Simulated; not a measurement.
# Bi2ErIO4, PBE: a self-consistent calculation at fixed positions

Program: an electronic-structure code (development build), plane waves with its own PAW datasets. The cell is a known structure type with other elements put in, at an estimated volume. It was generated, and needn't be a real material.

## Input

Lengths are in Å, energies in eV and positions fractional. Keys for the starting density, mixing and convergence are left out.

```yaml
crystal:
  lattice:
    - [3.87454932, 0.0, 0.0]
    - [0.0, 3.87454932, 0.0]
    - [0.0, 0.0, 9.44175564]
  atoms:
    - { symbol: Bi, position: [0.5, 0.5, 0.7392], spin: 0.0 }
    - { symbol: Bi, position: [0.5, 0.5, 0.2608], spin: 0.0 }
    - { symbol: Er, position: [0.0, 0.0, 0.0], spin: 3.0 }
    - { symbol: I, position: [0.0, 0.0, 0.5], spin: 0.0 }
    - { symbol: O, position: [0.5, 0.0, 0.854], spin: 0.0 }
    - { symbol: O, position: [0.0, 0.5, 0.854], spin: 0.0 }
    - { symbol: O, position: [0.5, 0.0, 0.146], spin: 0.0 }
    - { symbol: O, position: [0.0, 0.5, 0.146], spin: 0.0 }
kpoints:
  mp_grid: { grid: [5, 5, 2], shift: [0.0, 0.0, 0.5] }
magnetization:
  spin_polarized: true
scf:
  occupations: { method: gaussian, width: 0.1758 }
hamiltonian:
  pseudopotentials: { kind: paw }
  xc: pbe
basis:
  ecutwfc: 420
```

## Result

- Free energy: -46667.5242 eV per cell, -5833.4405 eV per atom (its zero depends on the PAW datasets)
- Energy extrapolated to zero smearing: -46667.5242 eV per cell
- Valence electrons: 93
- k-points at the start of the run: 25 (the crystal's symmetry wasn't imposed)
- Spin: collinear
- Total spin moment of the cell: about 3.0 μB

Electrons near each atom are the smooth valence density's integral over a sphere (radii in Å: Bi 1.40, Er 1.40, I 1.40, O 0.95). The spheres may overlap, only waves up to 11 Å⁻¹ are summed, and the values aren't ionic charges. The spin moments are the program's own, from other spheres that don't overlap.

| Atom | Electrons | Spin moment, μB |
|---|---|---|
| Bi 1 | 12.78 | 0.00 |
| Bi 2 | 12.78 | 0.00 |
| Er 3 | 19.92 | 2.87 |
| I 4 | 15.14 | 0.00 |
| O 5 | 5.70 | 0.02 |
| O 6 | 5.70 | 0.03 |
| O 7 | 5.70 | 0.02 |
| O 8 | 5.70 | 0.03 |

Long-wave Fourier components of the smooth valence density, as its integral over the cell times exp(-iG·r), in electrons:

| h k l | d, Å | Re | Im |
|---|---|---|---|
| 0 0 1 | 9.442 | 17.1 | 0.00 |
| 0 0 2 | 4.721 | 3.90 | 0.00 |
| 0 1 0 | 3.874 | 9.34 | 0.00 |
| 1 0 0 | 3.874 | 9.33 | 0.00 |
| 0 1 1 | 3.584 | 5.75 | 0.00 |
| 0 1 -1 | 3.584 | 5.75 | 0.00 |
| 1 0 1 | 3.584 | 5.75 | 0.00 |
| 1 0 -1 | 3.584 | 5.75 | 0.00 |
| 0 0 3 | 3.147 | -9.54 | 0.00 |
| 0 1 2 | 2.995 | 40.1 | 0.00 |
| 0 1 -2 | 2.995 | 40.1 | 0.00 |
| 1 0 2 | 2.995 | 40.1 | 0.00 |
| 1 0 -2 | 2.995 | 40.1 | 0.00 |
| 1 1 0 | 2.740 | 20.0 | 0.00 |

This state isn't known to be the ground state. An open f shell has many self-consistent states, and a run often ends in a higher one.
